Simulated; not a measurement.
# Rh3LuB, r2SCAN: a self-consistent calculation at fixed positions

Program: an electronic-structure code (development build), plane waves with its own PAW datasets. The cell matches entry 1511231 of the Crystallography Open Database, at 1.040 times its volume per atom.

## Input

Lengths are in Å, energies in eV and positions fractional. Keys for the starting density, mixing and convergence are left out.

```yaml
crystal:
  lattice:
    - [4.17356423, 0.0, 0.0]
    - [0.0, 4.17356423, 0.0]
    - [0.0, 0.0, 4.17356423]
  atoms:
    - { symbol: Rh, position: [0.0, 0.5, 0.5] }
    - { symbol: Rh, position: [0.5, 0.0, 0.5] }
    - { symbol: Rh, position: [0.5, 0.5, 0.0] }
    - { symbol: Lu, position: [0.0, 0.0, 0.0] }
    - { symbol: B, position: [0.5, 0.5, 0.5] }
kpoints:
  mp_grid: { grid: [4, 4, 4], shift: [0.5, 0.5, 0.5] }
magnetization:
  spin_polarized: false
scf:
  occupations: { method: gaussian, width: 0.0235 }
  lower_state_search: "off"
hamiltonian:
  pseudopotentials: { kind: paw }
  xc: r2scan
basis:
  ecutwfc: 500
```

## Result

- Free energy: -34150.3433 eV per cell, -6830.0687 eV per atom (its zero depends on the PAW datasets)
- Energy extrapolated to zero smearing: -34150.3410 eV per cell
- Valence electrons: 79
- k-points at the start of the run: 4
- Spin: not polarised

Electrons near each atom are the smooth valence density's integral over a sphere (radii in Å: Rh 1.40, Lu 1.40, B 1.15). The spheres may overlap, only waves up to 11 Å⁻¹ are summed, and the values aren't ionic charges.

| Atom | Electrons |
|---|---|
| Rh 1 | 16.50 |
| Rh 2 | 16.50 |
| Rh 3 | 16.50 |
| Lu 4 | 22.94 |
| B 5 | 3.46 |

Long-wave Fourier components of the smooth valence density, as its integral over the cell times exp(-iG·r), in electrons:

| h k l | d, Å | Re | Im |
|---|---|---|---|
| 0 0 1 | 4.174 | 4.88 | 0.00 |
| 0 1 0 | 4.174 | 4.88 | 0.00 |
| 1 0 0 | 4.174 | 4.88 | 0.00 |
| 0 1 1 | 2.951 | 7.71 | 0.00 |
| 0 1 -1 | 2.951 | 7.71 | 0.00 |
| 1 0 1 | 2.951 | 7.71 | 0.00 |
| 1 0 -1 | 2.951 | 7.71 | 0.00 |
| 1 1 0 | 2.951 | 7.71 | 0.00 |
| 1 -1 0 | 2.951 | 7.71 | 0.00 |
| 1 1 1 | 2.410 | 39.6 | 0.00 |
| 1 1 -1 | 2.410 | 39.6 | 0.00 |
| 1 -1 1 | 2.410 | 39.6 | 0.00 |
| 1 -1 -1 | 2.410 | 39.6 | 0.00 |
| 0 0 2 | 2.087 | 34.9 | 0.00 |

This state isn't known to be the ground state.
